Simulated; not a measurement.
# P2Pd2Sr, PBE: a self-consistent calculation at fixed positions

Program: an electronic-structure code (development build), plane waves with its own PAW datasets. The cell is strained, with displaced atoms. It was generated, and needn't be a real material.

## Input

Lengths are in Å, energies in eV and positions fractional. Keys for the starting density, mixing and convergence are left out.

```yaml
crystal:
  lattice:
    - [-0.045215, 4.009931, 0.023998]
    - [4.212386, -0.045215, 0.004814]
    - [2.07807, 1.95486, -4.87581]
  atoms:
    - { symbol: P, position: [0.359445, 0.43121, 0.238776] }
    - { symbol: P, position: [0.601957, 0.555591, 0.717588] }
    - { symbol: Pd, position: [0.785827, 0.216933, 0.512886] }
    - { symbol: Pd, position: [0.212065, 0.746021, 0.519407] }
    - { symbol: Sr, position: [0.014916, 0.996366, 0.994443] }
kpoints:
  mp_grid: { grid: [5, 5, 4], shift: [0.0, 0.5, 0.5] }
magnetization:
  spin_polarized: false
scf:
  occupations: { method: fermi_dirac }
  lower_state_search: "off"
hamiltonian:
  pseudopotentials: { kind: paw }
  xc: pbe
basis:
  ecutwfc: 420
```

## Result

- Free energy: -19003.7635 eV per cell, -3800.7527 eV per atom (its zero depends on the PAW datasets)
- Energy extrapolated to zero smearing: -19003.7218 eV per cell
- Valence electrons: 56
- k-points at the start of the run: 50
- Spin: not polarised

Electrons near each atom are the smooth valence density's integral over a sphere (radii in Å: P 1.39, Pd 1.40, Sr 1.40). The spheres may overlap, only waves up to 11 Å⁻¹ are summed, and the values aren't ionic charges.

| Atom | Electrons |
|---|---|
| P 1 | 4.85 |
| P 2 | 5.31 |
| Pd 3 | 17.84 |
| Pd 4 | 17.81 |
| Sr 5 | 8.22 |

Long-wave Fourier components of the smooth valence density, as its integral over the cell times exp(-iG·r), in electrons:

| h k l | d, Å | Re | Im |
|---|---|---|---|
| 0 0 1 | 4.890 | -23.3 | 3.26 |
| 0 1 0 | 3.872 | 3.48 | 0.21 |
| 0 1 1 | 3.865 | 1.28 | 0.01 |
| 1 0 0 | 3.725 | 8.29 | -0.98 |
| 1 0 1 | 3.694 | -2.96 | -0.63 |
| 1 -1 0 | 2.936 | -14.0 | 2.12 |
| 1 1 1 | 2.872 | -15.3 | 0.24 |
| 0 1 -1 | 2.581 | 3.38 | -0.45 |
| 0 1 2 | 2.575 | 8.59 | 0.85 |
| 1 0 -1 | 2.544 | 0.31 | -1.06 |
| 1 -1 -1 | 2.525 | 21.4 | -0.66 |
| 1 0 2 | 2.515 | 8.90 | -0.14 |
| 1 -1 1 | 2.510 | 22.7 | -4.11 |
| 1 1 0 | 2.488 | 23.6 | 2.24 |

This state isn't known to be the ground state.
